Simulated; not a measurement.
# Se2Ce2F2, PBE: a self-consistent calculation at fixed positions

Program: an electronic-structure code (development build), plane waves with its own PAW datasets. The cell is a known structure type with other elements put in, then strained and with its atoms displaced. It was generated, and needn't be a real material.

## Input

Lengths are in Å, energies in eV and positions fractional. Keys for the starting density, mixing and convergence are left out.

```yaml
crystal:
  lattice:
    - [4.06079, -0.00746, -0.003478]
    - [-0.00746, 4.08189, 0.007249]
    - [-0.006051, 0.012612, 7.043974]
  atoms:
    - { symbol: Se, position: [0.246644, 0.251739, 0.641052] }
    - { symbol: Se, position: [0.759115, 0.766158, 0.35605] }
    - { symbol: Ce, position: [0.266773, 0.253712, 0.223085] }
    - { symbol: Ce, position: [0.749524, 0.737145, 0.769209] }
    - { symbol: F, position: [0.771237, 0.26007, 0.014031] }
    - { symbol: F, position: [0.250026, 0.740365, 0.993132] }
kpoints:
  mp_grid: { grid: [5, 5, 3], shift: [0.0, 0.5, 0.5] }
magnetization:
  spin_polarized: false
scf:
  occupations: { method: fermi_dirac }
  lower_state_search: "off"
hamiltonian:
  pseudopotentials: { kind: paw }
  xc: pbe
basis:
  ecutwfc: 420
```

## Result

- Free energy: -25717.2051 eV per cell, -4286.2008 eV per atom (its zero depends on the PAW datasets)
- Energy extrapolated to zero smearing: -25716.9164 eV per cell
- Valence electrons: 70
- k-points at the start of the run: 38
- Spin: not polarised

Electrons near each atom are the smooth valence density's integral over a sphere (radii in Å: Se 1.40, Ce 1.40, F 0.96). The spheres may overlap, only waves up to 11 Å⁻¹ are summed, and the values aren't ionic charges.

| Atom | Electrons |
|---|---|
| Se 1 | 15.17 |
| Se 2 | 15.17 |
| Ce 3 | 9.26 |
| Ce 4 | 9.26 |
| F 5 | 6.71 |
| F 6 | 6.71 |

Long-wave Fourier components of the smooth valence density, as its integral over the cell times exp(-iG·r), in electrons:

| h k l | d, Å | Re | Im |
|---|---|---|---|
| 0 0 1 | 7.044 | -2.43 | -0.41 |
| 0 1 0 | 4.082 | -0.32 | -0.08 |
| 1 0 0 | 4.061 | 1.09 | -0.03 |
| 0 1 1 | 3.537 | 5.04 | -1.45 |
| 0 1 -1 | 3.526 | -8.02 | 1.33 |
| 0 0 2 | 3.522 | -4.83 | -1.17 |
| 1 0 -1 | 3.521 | -8.03 | -0.34 |
| 1 0 1 | 3.515 | 8.24 | 0.01 |
| 1 -1 0 | 2.884 | 19.1 | 0.83 |
| 1 1 0 | 2.874 | -19.0 | 1.04 |
| 1 -1 -1 | 2.672 | -21.8 | -0.04 |
| 0 1 2 | 2.671 | -23.5 | 0.73 |
| 1 -1 1 | 2.666 | -21.6 | 0.25 |
| 1 0 -2 | 2.663 | 21.2 | -0.93 |

This state isn't known to be the ground state.
